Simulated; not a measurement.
# Ba2YO6Bi, PBE: a self-consistent calculation at fixed positions

Program: an electronic-structure code (development build), plane waves with its own PAW datasets. The cell is a known structure type with other elements put in, at an estimated volume. It was generated, and needn't be a real material.

## Input

Lengths are in Å, energies in eV and positions fractional. Keys for the starting density, mixing and convergence are left out.

```yaml
crystal:
  lattice:
    - [0.0, 4.32954, 4.32954]
    - [4.32954, 0.0, 4.32954]
    - [4.32954, 4.32954, 0.0]
  atoms:
    - { symbol: Ba, position: [0.25, 0.25, 0.25] }
    - { symbol: Ba, position: [0.75, 0.75, 0.75] }
    - { symbol: "Y", position: [0.5, 0.5, 0.5] }
    - { symbol: O, position: [0.75, 0.25, 0.25] }
    - { symbol: O, position: [0.25, 0.75, 0.25] }
    - { symbol: O, position: [0.25, 0.75, 0.75] }
    - { symbol: O, position: [0.75, 0.25, 0.75] }
    - { symbol: O, position: [0.25, 0.25, 0.75] }
    - { symbol: O, position: [0.75, 0.75, 0.25] }
    - { symbol: Bi, position: [0.0, 0.0, 0.0] }
kpoints:
  mp_grid: { grid: [4, 4, 4], shift: [0.0, 0.0, 0.0] }
magnetization:
  spin_polarized: false
scf:
  occupations: { method: fermi_dirac, width: 0.0115 }
  lower_state_search: "off"
hamiltonian:
  pseudopotentials: { kind: paw }
  xc: pbe
basis:
  ecutwfc: 420
```

## Result

- Free energy: -31557.9634 eV per cell, -3155.7963 eV per atom (its zero depends on the PAW datasets)
- Energy extrapolated to zero smearing: -31557.9634 eV per cell
- Valence electrons: 82
- k-points at the start of the run: 8
- Spin: not polarised

Electrons near each atom are the smooth valence density's integral over a sphere (radii in Å: Ba 1.40, Y 1.40, O 0.95, Bi 1.40). The spheres may overlap, only waves up to 11 Å⁻¹ are summed, and the values aren't ionic charges.

| Atom | Electrons |
|---|---|
| Ba 1 | 7.33 |
| Ba 2 | 7.33 |
| Y 3 | 9.35 |
| O 4 | 5.65 |
| O 5 | 5.65 |
| O 6 | 5.65 |
| O 7 | 5.65 |
| O 8 | 5.65 |
| O 9 | 5.65 |
| Bi 10 | 12.96 |

Long-wave Fourier components of the smooth valence density, as its integral over the cell times exp(-iG·r), in electrons:

| h k l | d, Å | Re | Im |
|---|---|---|---|
| 0 0 1 | 4.999 | 3.29 | 0.00 |
| 0 1 0 | 4.999 | 3.29 | 0.00 |
| 1 0 0 | 4.999 | 3.29 | 0.00 |
| 1 1 1 | 4.999 | 3.29 | 0.00 |
| 0 1 1 | 4.330 | 17.1 | 0.00 |
| 1 0 1 | 4.330 | 17.1 | 0.00 |
| 1 1 0 | 4.330 | 17.1 | 0.00 |
| 0 1 -1 | 3.061 | 11.2 | 0.00 |
| 1 0 -1 | 3.061 | 11.2 | 0.00 |
| 1 1 2 | 3.061 | 11.2 | 0.00 |
| 1 2 1 | 3.061 | 11.2 | 0.00 |
| 1 -1 0 | 3.061 | 11.2 | 0.00 |
| 2 1 1 | 3.061 | 11.2 | 0.00 |
| 0 1 2 | 2.611 | 2.20 | 0.00 |

This state isn't known to be the ground state.
